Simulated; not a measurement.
# K2Ho2S4, PBE: a self-consistent calculation at fixed positions

Program: an electronic-structure code (development build), plane waves with its own PAW datasets. The cell is strained, with displaced atoms. It was generated, and needn't be a real material.

## Input

Lengths are in Å, energies in eV and positions fractional. Keys for the starting density, mixing and convergence are left out.

```yaml
crystal:
  lattice:
    - [5.92236, 3.4978, 0.034881]
    - [-1.978998, 3.50625, 0.016888]
    - [-1.960197, 1.21507, 7.253052]
  atoms:
    - { symbol: K, position: [0.967326, 0.004767, 0.982615] }
    - { symbol: K, position: [0.502243, 0.507232, 0.012149] }
    - { symbol: Ho, position: [0.236461, 0.236881, 0.513403] }
    - { symbol: Ho, position: [0.726848, 0.763947, 0.508662] }
    - { symbol: S, position: [0.085482, 0.660627, 0.698512] }
    - { symbol: S, position: [0.585873, 0.156231, 0.675726] }
    - { symbol: S, position: [0.379763, 0.839872, 0.325444] }
    - { symbol: S, position: [0.871221, 0.363848, 0.29608] }
kpoints:
  mp_grid: { grid: [3, 5, 3], shift: [0.0, 0.5, 0.5] }
magnetization:
  spin_polarized: true
scf:
  occupations: { method: fermi_dirac }
hamiltonian:
  pseudopotentials: { kind: paw }
  xc: pbe
basis:
  ecutwfc: 420
```

## Result

- Free energy: -29336.2774 eV per cell, -3667.0347 eV per atom (its zero depends on the PAW datasets)
- Energy extrapolated to zero smearing: -29336.2610 eV per cell
- Valence electrons: 84
- k-points at the start of the run: 23
- Spin: collinear
- Total spin moment of the cell: about 0.0 μB

Electrons near each atom are the smooth valence density's integral over a sphere (radii in Å: K 1.40, Ho 1.40, S 1.32). The spheres may overlap, only waves up to 11 Å⁻¹ are summed, and the values aren't ionic charges. The spin moments are the program's own, from other spheres that don't overlap.

| Atom | Electrons | Spin moment, μB |
|---|---|---|
| K 1 | 7.86 | 0.00 |
| K 2 | 7.85 | 0.00 |
| Ho 3 | 18.90 | -3.78 |
| Ho 4 | 18.94 | 3.79 |
| S 5 | 5.44 | -0.01 |
| S 6 | 5.53 | 0.01 |
| S 7 | 5.44 | -0.01 |
| S 8 | 5.36 | 0.01 |

Long-wave Fourier components of the smooth valence density, as the integral over the cell of the density times exp(-iG·r), in electrons:

| h k l | d, Å | Re | Im |
|---|---|---|---|
| 0 0 1 | 7.250 | -30.4 | 2.79 |
| 1 0 0 | 6.803 | -1.43 | 1.78 |
| 1 0 -1 | 5.369 | 1.18 | 0.35 |
| 1 0 1 | 4.634 | 2.87 | 3.08 |
| 0 1 1 | 3.887 | -2.85 | 1.69 |
| 0 1 0 | 3.870 | 2.29 | 0.51 |
| 0 0 2 | 3.625 | 31.3 | -3.97 |
| 1 1 0 | 3.453 | -17.1 | -2.55 |
| 1 0 -2 | 3.413 | -1.93 | -1.05 |
| 1 -1 -1 | 3.403 | -16.1 | -3.91 |
| 2 0 0 | 3.401 | -14.3 | -3.77 |
| 1 1 1 | 3.347 | 27.5 | 0.89 |
| 1 -1 0 | 3.282 | 27.2 | 2.94 |
| 2 0 -1 | 3.269 | 25.8 | 7.38 |

This state isn't known to be the ground state. An open f shell has many self-consistent states, and a run often ends in a higher one.
